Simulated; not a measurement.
# Ag4La4Mg2, LDA with spin-orbit coupling: a self-consistent calculation at fixed positions

Program: an electronic-structure code (development build), plane waves with its own PAW datasets. The cell is a known structure type with other elements put in, then strained and with its atoms displaced. It was generated, and needn't be a real material.

## Input

Lengths are in Å, energies in eV and positions fractional. Keys for the starting density, mixing and convergence are left out.

```yaml
crystal:
  lattice:
    - [8.426596, 0.061433, 0.10565]
    - [0.061433, 8.368667, 0.031111]
    - [0.052861, 0.015566, 4.199085]
  atoms:
    - { symbol: Ag, position: [0.3991, 0.867229, 0.951821] }
    - { symbol: Ag, position: [0.121049, 0.360537, 0.967308] }
    - { symbol: Ag, position: [0.638973, 0.113188, 0.965592] }
    - { symbol: Ag, position: [0.872632, 0.651853, 0.043731] }
    - { symbol: La, position: [0.170212, 0.679332, 0.468585] }
    - { symbol: La, position: [0.324536, 0.176074, 0.505512] }
    - { symbol: La, position: [0.839326, 0.33364, 0.478859] }
    - { symbol: La, position: [0.672361, 0.855204, 0.553994] }
    - { symbol: Mg, position: [0.014074, 0.032577, 0.896659] }
    - { symbol: Mg, position: [0.501032, 0.486473, 0.949385] }
kpoints:
  mp_grid: { grid: [2, 2, 4], shift: [0.5, 0.5, 0.5] }
magnetization:
  noncollinear: true
  spin_orbit: true
scf:
  occupations: { method: fermi_dirac }
hamiltonian:
  pseudopotentials: { kind: paw_fr }
  xc: lda
basis:
  ecutwfc: 420
```

## Result

- Free energy: -57970.9569 eV per cell, -5797.0957 eV per atom (its zero depends on the PAW datasets)
- Energy extrapolated to zero smearing: -57970.7651 eV per cell
- Valence electrons: 140
- k-points at the start of the run: 8
- Spin: spinor wavefunctions, with every site's spin moment under 0.01 μB

Electrons near each atom are the smooth valence density's integral over a sphere (radii in Å: Ag 1.40, La 1.40, Mg 1.40). The spheres may overlap, only waves up to 11 Å⁻¹ are summed, and the values aren't ionic charges.

| Atom | Electrons |
|---|---|
| Ag 1 | 18.12 |
| Ag 2 | 18.12 |
| Ag 3 | 18.15 |
| Ag 4 | 18.06 |
| La 5 | 8.11 |
| La 6 | 8.15 |
| La 7 | 8.14 |
| La 8 | 8.22 |
| Mg 9 | 8.84 |
| Mg 10 | 8.76 |

Long-wave Fourier components of the smooth valence density, as its integral over the cell times exp(-iG·r), in electrons:

| h k l | d, Å | Re | Im |
|---|---|---|---|
| 1 0 0 | 8.424 | 0.36 | 2.50 |
| 0 1 0 | 8.368 | 4.89 | -0.91 |
| 1 1 0 | 5.980 | -25.5 | -0.33 |
| 1 -1 0 | 5.894 | -19.5 | 7.34 |
| 2 0 0 | 4.212 | 5.07 | -1.75 |
| 0 0 1 | 4.198 | 48.9 | 14.5 |
| 0 2 0 | 4.184 | -3.86 | 0.46 |
| 1 0 1 | 3.795 | 1.67 | -2.89 |
| 2 1 0 | 3.784 | -27.3 | -1.58 |
| 1 2 0 | 3.769 | 15.6 | -3.33 |
| 0 1 1 | 3.763 | 5.55 | 10.2 |
| 0 1 -1 | 3.742 | -3.61 | -9.60 |
| 2 -1 0 | 3.740 | 26.6 | -4.79 |
| 1 -2 0 | 3.726 | -29.6 | 8.73 |

This state isn't known to be the ground state.
